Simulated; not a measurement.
# CrAlTe5, PBE +U with spin-orbit coupling: a self-consistent calculation at fixed positions

Program: an electronic-structure code (development build), plane waves with its own PAW datasets. The cell is a known structure type with other elements put in, at an estimated volume. It was generated, and needn't be a real material.

## Input

Lengths are in Å, energies in eV and positions fractional. Keys for the starting density, mixing and convergence are left out.

```yaml
crystal:
  lattice:
    - [0.0, 0.0, 4.737046]
    - [4.946175, -4.129968, 2.368523]
    - [4.946175, 4.129968, -2.368523]
  atoms:
    - { symbol: Cr, position: [0.0, 0.0, 0.0], spin: 3, spin_axis: [0.0, 0.0, 1.0] }
    - { symbol: Al, position: [0.0, 0.5, 0.5] }
    - { symbol: Te, position: [0.0, 0.742, 0.742] }
    - { symbol: Te, position: [0.0, 0.258, 0.258] }
    - { symbol: Te, position: [0.5, 0.5, 0.5] }
    - { symbol: Te, position: [0.709, 0.791, 0.209] }
    - { symbol: Te, position: [0.291, 0.209, 0.791] }
kpoints:
  mp_grid: { grid: [5, 3, 3], shift: [0.0, 0.5, 0.5] }
magnetization:
  noncollinear: true
  spin_orbit: true
scf:
  occupations: { method: fermi_dirac }
hamiltonian:
  pseudopotentials: { kind: paw_fr }
  xc: pbe
  hubbard:
    projectors: all-electron-ortho-atomic
    sites: [{ species: Cr, l: d, u_eff: 3.11 }]
basis:
  ecutwfc: 420
```

## Result

- Free energy: -38822.8700 eV per cell, -5546.1243 eV per atom (its zero depends on the PAW datasets)
- Energy extrapolated to zero smearing: -38822.7930 eV per cell
- Valence electrons: 97
- k-points at the start of the run: 16
- Spin: spinor wavefunctions
- Total spin moment of the cell: about (0.0, 0.1, 3.0) μB

Electrons near each atom are the smooth valence density's integral over a sphere (radii in Å: Cr 1.40, Al 1.40, Te 1.40). The spheres may overlap, only waves up to 11 Å⁻¹ are summed, and the values aren't ionic charges. The spin moments are the program's own, under a smooth weight round each atom that overlaps its neighbours', so an atom can show some of a neighbour's spin and they needn't add up to the total.

| Atom | Electrons | Spin moment (x, y, z), μB |
|---|---|---|
| Cr 1 | 13.15 | 0.00, 0.15, 3.35 |
| Al 2 | 3.38 | 0.00, 0.00, -0.06 |
| Te 3 | 14.21 | 0.00, 0.00, -0.09 |
| Te 4 | 14.21 | 0.00, 0.00, -0.09 |
| Te 5 | 14.34 | 0.00, 0.00, -0.06 |
| Te 6 | 14.17 | 0.00, -0.01, -0.12 |
| Te 7 | 14.17 | 0.00, -0.01, -0.12 |

Eigenvalues of the Hubbard occupation matrices (spin and orbital together):

- Cr 1 3d: 0.02 0.07 0.08 0.12 0.20 0.74 0.85 0.95 0.96 0.98

Long-wave Fourier components of the smooth valence density, as its integral over the cell times exp(-iG·r), in electrons:

| h k l | d, Å | Re | Im |
|---|---|---|---|
| 0 0 1 | 6.340 | 2.25 | 0.00 |
| 0 1 0 | 6.340 | 2.25 | 0.00 |
| 0 1 1 | 4.946 | 26.3 | 0.00 |
| 1 0 -1 | 4.272 | -3.31 | 0.00 |
| 1 1 0 | 4.272 | -3.31 | 0.00 |
| 0 1 -1 | 4.130 | 27.1 | 0.00 |
| 1 0 0 | 4.109 | 18.1 | 0.00 |
| 1 1 -1 | 4.109 | 18.1 | 0.00 |
| 0 0 2 | 3.170 | -16.4 | 0.00 |
| 0 2 0 | 3.170 | -16.4 | 0.00 |
| 1 0 -2 | 3.161 | -23.9 | 0.00 |
| 1 1 1 | 3.161 | -23.9 | 0.00 |
| 1 2 0 | 3.161 | -23.9 | 0.00 |
| 1 -1 -1 | 3.161 | -23.9 | 0.00 |

This state isn't known to be the ground state.
